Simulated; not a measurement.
# Rb2Na2S2, a composed functional: a self-consistent calculation at fixed positions

Program: an electronic-structure code (development build), plane waves with its own PAW datasets. The cell matches entry 9007814 of the Crystallography Open Database, at 1.012 times its volume per atom.

## Input

Lengths are in Å, energies in eV and positions fractional. Keys for the starting density, mixing and convergence are left out.

```yaml
crystal:
  lattice:
    - [4.715089, 0.0, 0.0]
    - [0.0, 4.715089, 0.0]
    - [0.0, 0.0, 7.589727]
  atoms:
    - { symbol: Rb, position: [0.0, 0.5, 0.6493] }
    - { symbol: Rb, position: [0.5, 0.0, 0.3507] }
    - { symbol: Na, position: [0.0, 0.0, 0.0] }
    - { symbol: Na, position: [0.5, 0.5, 0.0] }
    - { symbol: S, position: [0.0, 0.5, 0.2056] }
    - { symbol: S, position: [0.5, 0.0, 0.7944] }
kpoints:
  mp_grid: { grid: [4, 4, 3], shift: [0.5, 0.5, 0.0] }
magnetization:
  spin_polarized: false
scf:
  occupations: { method: fermi_dirac }
  lower_state_search: "off"
hamiltonian:
  pseudopotentials: { kind: paw }
  xc: { exchange: rpbe, correlation: lda }
basis:
  ecutwfc: 420
```

## Result

- Free energy: -11485.6457 eV per cell, -1914.2743 eV per atom (its zero depends on the PAW datasets)
- Energy extrapolated to zero smearing: -11485.6457 eV per cell
- Valence electrons: 48
- k-points at the start of the run: 6
- Spin: not polarised

Electrons near each atom are the smooth valence density's integral over a sphere (radii in Å: Rb 1.40, Na 1.40, S 1.32). The spheres may overlap, only waves up to 11 Å⁻¹ are summed, and the values aren't ionic charges.

| Atom | Electrons |
|---|---|
| Rb 1 | 7.48 |
| Rb 2 | 7.48 |
| Na 3 | 8.32 |
| Na 4 | 8.32 |
| S 5 | 5.36 |
| S 6 | 5.36 |

Long-wave Fourier components of the smooth valence density, as the integral over the cell of the density times exp(-iG·r), in electrons:

| h k l | d, Å | Re | Im |
|---|---|---|---|
| 0 0 1 | 7.590 | 10.8 | 0.00 |
| 0 1 1 | 4.005 | 0.00 | -1.13 |
| 0 1 -1 | 4.005 | 0.00 | 1.13 |
| 1 0 1 | 4.005 | 0.00 | 1.13 |
| 1 0 -1 | 4.005 | 0.00 | -1.13 |
| 0 0 2 | 3.795 | 4.61 | 0.00 |
| 1 1 0 | 3.334 | -2.16 | 0.00 |
| 1 -1 0 | 3.334 | -2.16 | 0.00 |
| 1 1 1 | 3.053 | 17.0 | 0.00 |
| 1 1 -1 | 3.053 | 17.0 | 0.00 |
| 1 -1 1 | 3.053 | 17.0 | 0.00 |
| 1 -1 -1 | 3.053 | 17.0 | 0.00 |
| 0 1 2 | 2.956 | 0.00 | 10.7 |
| 0 1 -2 | 2.956 | 0.00 | -10.7 |

This state isn't known to be the ground state.
